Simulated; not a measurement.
# Cl6Bi2, r2SCAN: a self-consistent calculation at fixed positions

Program: an electronic-structure code (development build), plane waves with its own PAW datasets. The cell is a known structure type with other elements put in, then strained and with its atoms displaced. It was generated, and needn't be a real material.

## Input

Lengths are in Å, energies in eV and positions fractional. Keys for the starting density, mixing and convergence are left out.

```yaml
crystal:
  lattice:
    - [7.531286, -0.037834, 0.02771]
    - [-3.798408, 6.476832, -0.002791]
    - [0.015818, 0.007293, 4.284462]
  atoms:
    - { symbol: Cl, position: [0.362667, 0.26046, 0.277488] }
    - { symbol: Cl, position: [0.082222, 0.37597, 0.701577] }
    - { symbol: Cl, position: [0.722292, 0.070595, 0.271434] }
    - { symbol: Cl, position: [0.613326, 0.71108, 0.722468] }
    - { symbol: Cl, position: [0.915924, 0.615157, 0.185906] }
    - { symbol: Cl, position: [0.307078, 0.891807, 0.77574] }
    - { symbol: Bi, position: [0.350124, 0.693472, 0.271394] }
    - { symbol: Bi, position: [0.684129, 0.370808, 0.746762] }
kpoints:
  mp_grid: { grid: [3, 3, 4], shift: [0.5, 0.0, 0.5] }
magnetization:
  spin_polarized: false
scf:
  occupations: { method: fermi_dirac }
  lower_state_search: "off"
hamiltonian:
  pseudopotentials: { kind: paw }
  xc: r2scan
basis:
  ecutwfc: 500
```

## Result

- Free energy: -31331.3749 eV per cell, -3916.4219 eV per atom (its zero depends on the PAW datasets)
- Energy extrapolated to zero smearing: -31331.3749 eV per cell
- Valence electrons: 72
- k-points at the start of the run: 18
- Spin: not polarised

Electrons near each atom are the smooth valence density's integral over a sphere (radii in Å: Cl 1.28, Bi 1.40). The spheres may overlap, only waves up to 11 Å⁻¹ are summed, and the values aren't ionic charges.

| Atom | Electrons |
|---|---|
| Cl 1 | 6.15 |
| Cl 2 | 6.18 |
| Cl 3 | 6.17 |
| Cl 4 | 6.21 |
| Cl 5 | 6.23 |
| Cl 6 | 6.23 |
| Bi 7 | 12.44 |
| Bi 8 | 12.38 |

Long-wave Fourier components of the smooth valence density, as its integral over the cell times exp(-iG·r), in electrons:

| h k l | d, Å | Re | Im |
|---|---|---|---|
| 1 -1 0 | 6.535 | -14.2 | 0.82 |
| 1 0 0 | 6.477 | -13.5 | 1.01 |
| 0 1 0 | 6.458 | -13.3 | 3.30 |
| 0 0 1 | 4.284 | -2.73 | 0.22 |
| 2 -1 0 | 3.765 | 8.09 | 0.44 |
| 1 -2 0 | 3.754 | 9.82 | 8.12 |
| 1 1 0 | 3.721 | 6.54 | -6.69 |
| 1 -1 1 | 3.591 | 7.84 | -4.08 |
| 1 0 1 | 3.587 | -7.23 | 1.83 |
| 0 1 1 | 3.576 | 8.05 | -2.64 |
| 1 -1 -1 | 3.575 | -9.64 | -4.94 |
| 0 1 -1 | 3.564 | -7.13 | 6.13 |
| 1 0 -1 | 3.560 | 11.3 | 0.49 |
| 2 -2 0 | 3.267 | -12.5 | -1.97 |

This state isn't known to be the ground state.
